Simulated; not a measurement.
# KZn4As3, a composed functional: a self-consistent calculation at fixed positions

Program: an electronic-structure code (development build), plane waves with its own PAW datasets. The cell is a known structure type with other elements put in, at an estimated volume, with no exact symmetry. It was generated, and needn't be a real material.

## Input

Lengths are in Å, energies in eV and positions fractional. Keys for the starting density, mixing and convergence are left out.

```yaml
crystal:
  lattice:
    - [3.99565362, 0.02282803, -0.00487698]
    - [0.02282803, 4.02252429, -0.00847959]
    - [-0.01233626, -0.02144999, 10.28104274]
  atoms:
    - { symbol: K, position: [0.994913, 0.060782, 0.508583] }
    - { symbol: Zn, position: [0.949213, 0.545649, 0.135622] }
    - { symbol: Zn, position: [0.524953, 0.985775, 0.150357] }
    - { symbol: Zn, position: [0.001615, 0.526002, 0.839688] }
    - { symbol: Zn, position: [0.562854, 0.029108, 0.847188] }
    - { symbol: As, position: [0.529387, 0.481268, 0.27413] }
    - { symbol: As, position: [0.493678, 0.516515, 0.714874] }
    - { symbol: As, position: [0.976977, 0.951982, 0.003105] }
kpoints:
  mp_grid: { grid: [3, 3, 1], shift: [0, 0, 0] }
magnetization:
  spin_polarized: false
scf:
  occupations: { method: fermi_dirac, width: 0.0151 }
hamiltonian:
  pseudopotentials: { kind: paw }
  xc:
    exchange: hjs_pbesol
    correlation: pbesol
    exx: { coeff: 0.247, omega: 0.275 }
basis:
  ecutwfc: 420
```

## Result

The hybrid ran on the mesh above. Its free energy and density were then corrected to a 5×5×2 mesh, by adding the change that a PBEsol run showed between the two meshes.

- Free energy: -29169.0417 eV per cell, -3646.1302 eV per atom (its zero depends on the PAW datasets)
- Valence electrons: 102
- k-points at the start of the run: 5
- Spin: not polarised

Electrons near each atom are the smooth valence density's integral over a sphere (radii in Å: K 1.40, Zn 1.40, As 1.40). The spheres may overlap, only waves up to 11 Å⁻¹ are summed, and the values aren't ionic charges.

| Atom | Electrons |
|---|---|
| K 1 | 7.81 |
| Zn 2 | 11.80 |
| Zn 3 | 11.62 |
| Zn 4 | 11.55 |
| Zn 5 | 11.51 |
| As 6 | 14.32 |
| As 7 | 14.29 |
| As 8 | 14.63 |

Long-wave Fourier components of the smooth valence density, as its integral over the cell times exp(-iG·r), in electrons:

| h k l | d, Å | Re | Im |
|---|---|---|---|
| 0 0 1 | 10.281 | 27.9 | 1.12 |
| 0 0 2 | 5.141 | -16.9 | -3.93 |
| 0 1 0 | 4.022 | -6.32 | 4.44 |
| 1 0 0 | 3.995 | -5.34 | 11.8 |
| 0 1 -1 | 3.751 | 9.14 | 8.54 |
| 0 1 1 | 3.740 | 10.1 | 6.85 |
| 1 0 -1 | 3.727 | 7.04 | 4.36 |
| 1 0 1 | 3.721 | 13.2 | 7.76 |
| 0 0 3 | 3.427 | -16.7 | -2.82 |
| 0 1 -2 | 3.174 | 29.3 | -0.01 |
| 0 1 2 | 3.161 | 37.4 | 1.47 |
| 1 0 -2 | 3.158 | 35.1 | -2.41 |
| 1 0 2 | 3.151 | 35.6 | -0.93 |
| 1 1 0 | 2.851 | 1.50 | 7.55 |

This state isn't known to be the ground state.
